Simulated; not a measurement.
# Fe2As2Mn2, PBE with spin-orbit coupling: a self-consistent calculation at fixed positions

Program: an electronic-structure code (development build), plane waves with its own PAW datasets. The cell is strained, with displaced atoms. It was generated, and needn't be a real material.

## Input

Lengths are in Å, energies in eV and positions fractional. Keys for the starting density, mixing and convergence are left out.

```yaml
crystal:
  lattice:
    - [3.60787, -0.053577, 0.11228]
    - [-0.053577, 3.787225, -0.051121]
    - [0.179829, -0.081876, 6.001735]
  atoms:
    - { symbol: Fe, position: [0.028622, 0.00032, 0.977733] }
    - { symbol: Fe, position: [0.47424, 0.525623, 0.043725] }
    - { symbol: As, position: [0.954923, 0.480676, 0.740931] }
    - { symbol: As, position: [0.475276, 0.053122, 0.314328] }
    - { symbol: Mn, position: [0.937877, 0.517259, 0.302606] }
    - { symbol: Mn, position: [0.587451, 0.010022, 0.67142] }
kpoints:
  mp_grid: { grid: [5, 5, 3], shift: [0.5, 0.5, 0.0] }
magnetization:
  noncollinear: true
  spin_orbit: true
scf:
  occupations: { method: fermi_dirac, width: 0.0281 }
hamiltonian:
  pseudopotentials: { kind: paw_fr }
  xc: pbe
basis:
  ecutwfc: 420
```

## Result

- Free energy: -26470.1451 eV per cell, -4411.6908 eV per atom (its zero depends on the PAW datasets)
- Energy extrapolated to zero smearing: -26470.1334 eV per cell
- Valence electrons: 92
- k-points at the start of the run: 38
- Spin: spinor wavefunctions, with every site's spin moment under 0.01 μB

Electrons near each atom are the smooth valence density's integral over a sphere (radii in Å: Fe 1.40, As 1.40, Mn 1.40). The spheres may overlap, only waves up to 11 Å⁻¹ are summed, and the values aren't ionic charges.

| Atom | Electrons |
|---|---|
| Fe 1 | 15.99 |
| Fe 2 | 16.08 |
| As 3 | 14.50 |
| As 4 | 14.48 |
| Mn 5 | 14.70 |
| Mn 6 | 14.87 |

Long-wave Fourier components of the smooth valence density, as its integral over the cell times exp(-iG·r), in electrons:

| h k l | d, Å | Re | Im |
|---|---|---|---|
| 0 0 1 | 5.992 | 11.7 | -1.74 |
| 0 1 0 | 3.785 | -0.30 | -2.60 |
| 1 0 0 | 3.602 | 0.46 | 7.58 |
| 0 1 -1 | 3.238 | -4.87 | -1.97 |
| 1 0 1 | 3.173 | -0.77 | -0.78 |
| 0 1 1 | 3.163 | -4.09 | 8.32 |
| 1 0 -1 | 3.008 | 10.3 | -13.7 |
| 0 0 2 | 2.996 | -10.1 | 0.95 |
| 1 -1 0 | 2.646 | -13.6 | -4.42 |
| 1 1 0 | 2.574 | -13.2 | -1.02 |
| 1 -1 1 | 2.478 | 19.9 | 0.13 |
| 1 1 1 | 2.387 | 26.9 | -3.51 |
| 0 1 -2 | 2.379 | 4.44 | 1.95 |
| 1 0 2 | 2.375 | -0.96 | 2.27 |

This state isn't known to be the ground state.
